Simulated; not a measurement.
# Mn3C, a composed functional: a self-consistent calculation at fixed positions

Program: an electronic-structure code (development build), plane waves with its own PAW datasets. The cell is a known structure type with other elements put in, at an estimated volume. It was generated, and needn't be a real material.

## Input

Lengths are in Å, energies in eV and positions fractional. Keys for the starting density, mixing and convergence are left out.

```yaml
crystal:
  lattice:
    - [3.628403, 0.0, 0.0]
    - [0.0, 3.628403, 0.0]
    - [0.0, 0.0, 3.628403]
  atoms:
    - { symbol: Mn, position: [0.0, 0.5, 0.5], spin: 4.5 }
    - { symbol: Mn, position: [0.5, 0.0, 0.5], spin: 4.5 }
    - { symbol: Mn, position: [0.5, 0.5, 0.0], spin: 4.5 }
    - { symbol: C, position: [0.0, 0.0, 0.0] }
kpoints:
  mp_grid: { grid: [5, 5, 5], shift: [0, 0, 0] }
magnetization:
  spin_polarized: true
scf:
  occupations: { method: cold, width: 0.2901 }
hamiltonian:
  pseudopotentials: { kind: paw }
  xc:
    exchange: pbe
    correlation: pbe
    exx: { coeff: 0.426, omega: 0.109 }
basis:
  ecutwfc: 420
```

## Result

- Free energy: -11941.5285 eV per cell, -2985.3821 eV per atom (its zero depends on the PAW datasets)
- Energy extrapolated to zero smearing: -11941.5297 eV per cell
- Valence electrons: 49
- k-points at the start of the run: 10
- Spin: collinear
- Total spin moment of the cell: about 4.4 μB

Electrons near each atom are the smooth valence density's integral over a sphere (radii in Å: Mn 1.40, C 1.06). The spheres may overlap, only waves up to 11 Å⁻¹ are summed, and the values aren't ionic charges. The spin moments are the program's own, from other spheres that don't overlap.

| Atom | Electrons | Spin moment, μB |
|---|---|---|
| Mn 1 | 14.47 | 4.24 |
| Mn 2 | 14.47 | 4.24 |
| Mn 3 | 14.50 | -4.27 |
| C 4 | 3.48 | 0.04 |

Long-wave Fourier components of the smooth valence density, as its integral over the cell times exp(-iG·r), in electrons:

| h k l | d, Å | Re | Im |
|---|---|---|---|
| 0 0 1 | 3.628 | -8.64 | 0.00 |
| 0 1 0 | 3.628 | -8.69 | 0.00 |
| 1 0 0 | 3.628 | -8.69 | 0.00 |
| 0 1 1 | 2.566 | -7.28 | 0.00 |
| 0 1 -1 | 2.566 | -7.28 | 0.00 |
| 1 0 1 | 2.566 | -7.28 | 0.00 |
| 1 0 -1 | 2.566 | -7.28 | 0.00 |
| 1 1 0 | 2.566 | -7.35 | 0.00 |
| 1 -1 0 | 2.566 | -7.35 | 0.00 |
| 1 1 1 | 2.095 | 24.8 | 0.00 |
| 1 1 -1 | 2.095 | 24.8 | 0.00 |
| 1 -1 1 | 2.095 | 24.8 | 0.00 |
| 1 -1 -1 | 2.095 | 24.8 | 0.00 |
| 0 0 2 | 1.814 | 21.1 | 0.00 |

This state isn't known to be the ground state.
